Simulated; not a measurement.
# In5IrYb, PBE: a self-consistent calculation at fixed positions

Program: an electronic-structure code (development build), plane waves with its own PAW datasets. The cell is strained, with displaced atoms. It was generated, and needn't be a real material.

## Input

Lengths are in Å, energies in eV and positions fractional. Keys for the starting density, mixing and convergence are left out.

```yaml
crystal:
  lattice:
    - [4.827598, -0.083946, -0.005688]
    - [-0.083946, 4.637165, -0.013962]
    - [-0.009114, -0.022372, 7.662022]
  atoms:
    - { symbol: In, position: [0.468671, 0.504094, 0.019745] }
    - { symbol: Ir, position: [0.932489, 0.003865, 0.481871] }
    - { symbol: In, position: [0.548688, 0.923181, 0.280735] }
    - { symbol: In, position: [0.995308, 0.546521, 0.317607] }
    - { symbol: In, position: [0.546136, 0.935668, 0.724248] }
    - { symbol: In, position: [0.961392, 0.531688, 0.685985] }
    - { symbol: Yb, position: [0.962179, 0.04933, 0.025611] }
kpoints:
  mp_grid: { grid: [4, 4, 3], shift: [0.0, 0.5, 0.0] }
magnetization:
  spin_polarized: false
scf:
  occupations: { method: fermi_dirac }
  lower_state_search: "off"
hamiltonian:
  pseudopotentials: { kind: paw }
  xc: pbe
basis:
  ecutwfc: 420
```

## Result

- Free energy: -53719.4148 eV per cell, -7674.2021 eV per atom (its zero depends on the PAW datasets)
- Energy extrapolated to zero smearing: -53719.3507 eV per cell
- Valence electrons: 106
- k-points at the start of the run: 24
- Spin: not polarised

Electrons near each atom are the smooth valence density's integral over a sphere (radii in Å: In 1.40, Ir 1.40, Yb 1.40). The spheres may overlap, only waves up to 11 Å⁻¹ are summed, and the values aren't ionic charges.

| Atom | Electrons |
|---|---|
| In 1 | 11.50 |
| Ir 2 | 16.12 |
| In 3 | 11.71 |
| In 4 | 11.69 |
| In 5 | 11.50 |
| In 6 | 11.52 |
| Yb 7 | 22.08 |

Long-wave Fourier components of the smooth valence density, as the integral over the cell of the density times exp(-iG·r), in electrons:

| h k l | d, Å | Re | Im |
|---|---|---|---|
| 0 0 1 | 7.662 | 4.57 | -6.65 |
| 1 0 0 | 4.825 | 22.8 | 17.2 |
| 0 1 0 | 4.635 | 21.1 | 7.28 |
| 1 0 -1 | 4.088 | -6.10 | -1.15 |
| 1 0 1 | 4.078 | -7.28 | -8.00 |
| 0 1 -1 | 3.976 | -0.10 | -5.26 |
| 0 1 1 | 3.955 | 0.78 | -11.4 |
| 0 0 2 | 3.831 | 9.10 | -4.55 |
| 1 -1 0 | 3.404 | 5.39 | 20.9 |
| 1 1 0 | 3.285 | 3.04 | 3.87 |
| 1 -1 1 | 3.114 | 23.6 | 1.80 |
| 1 -1 -1 | 3.107 | 16.7 | 10.9 |
| 1 1 -1 | 3.026 | 21.0 | 0.87 |
| 1 1 1 | 3.013 | 25.1 | -9.18 |

This state isn't known to be the ground state.
